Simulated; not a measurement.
# RbClO4, HSE06: a self-consistent calculation at fixed positions

Program: an electronic-structure code (development build), plane waves with its own PAW datasets. The cell is strained, with displaced atoms. It was generated, and needn't be a real material.

## Input

Lengths are in Å, energies in eV and positions fractional. Keys for the starting density, mixing and convergence are left out.

```yaml
crystal:
  lattice:
    - [0.041142, 3.825398, 3.91903]
    - [3.819251, 0.054599, 3.905574]
    - [3.833758, 3.826449, 0.040092]
  atoms:
    - { symbol: Rb, position: [0.51846, 0.495422, 0.4981] }
    - { symbol: Cl, position: [0.968676, 0.993092, 0.028534] }
    - { symbol: O, position: [0.128834, 0.121045, 0.14074] }
    - { symbol: O, position: [0.610418, 0.113922, 0.124213] }
    - { symbol: O, position: [0.157762, 0.126272, 0.594257] }
    - { symbol: O, position: [0.142564, 0.595886, 0.121402] }
kpoints:
  mp_grid: { grid: [2, 3, 2], shift: [0, 0, 0] }
magnetization:
  spin_polarized: false
scf:
  occupations: { method: fermi_dirac, width: 0.0132 }
hamiltonian:
  pseudopotentials: { kind: paw }
  xc: hse06
basis:
  ecutwfc: 420
```

## Result

The hybrid ran on the mesh above. Its free energy and density were then corrected to a 4×4×4 mesh, by adding the change that a PBE run showed between the two meshes.

- Free energy: -6606.2182 eV per cell, -1101.0364 eV per atom (its zero depends on the PAW datasets)
- Valence electrons: 40
- k-points at the start of the run: 8
- Spin: not polarised

Electrons near each atom are the smooth valence density's integral over a sphere (radii in Å: Rb 1.40, Cl 1.28, O 0.95). The spheres may overlap, only waves up to 11 Å⁻¹ are summed, and the values aren't ionic charges.

| Atom | Electrons |
|---|---|
| Rb 1 | 7.45 |
| Cl 2 | 7.06 |
| O 3 | 5.43 |
| O 4 | 5.64 |
| O 5 | 5.36 |
| O 6 | 5.47 |

Long-wave Fourier components of the smooth valence density, as its integral over the cell times exp(-iG·r), in electrons:

| h k l | d, Å | Re | Im |
|---|---|---|---|
| 1 1 1 | 4.477 | 4.66 | 9.33 |
| 0 0 1 | 4.415 | 4.87 | -9.21 |
| 1 0 0 | 4.412 | 4.33 | -7.41 |
| 0 1 0 | 4.392 | 5.62 | -7.74 |
| 1 1 0 | 3.892 | 7.34 | 0.42 |
| 0 1 1 | 3.806 | 7.54 | -0.35 |
| 1 0 1 | 3.798 | 8.02 | -0.48 |
| 2 1 1 | 2.737 | 5.88 | -1.55 |
| 1 2 1 | 2.730 | 6.02 | 0.09 |
| 1 0 -1 | 2.712 | 5.97 | 1.55 |
| 1 1 2 | 2.708 | 6.00 | 0.73 |
| 0 1 -1 | 2.700 | 5.94 | 1.54 |
| 1 -1 0 | 2.669 | 5.73 | 0.03 |
| 2 2 1 | 2.353 | -7.48 | 4.67 |

This state isn't known to be the ground state.
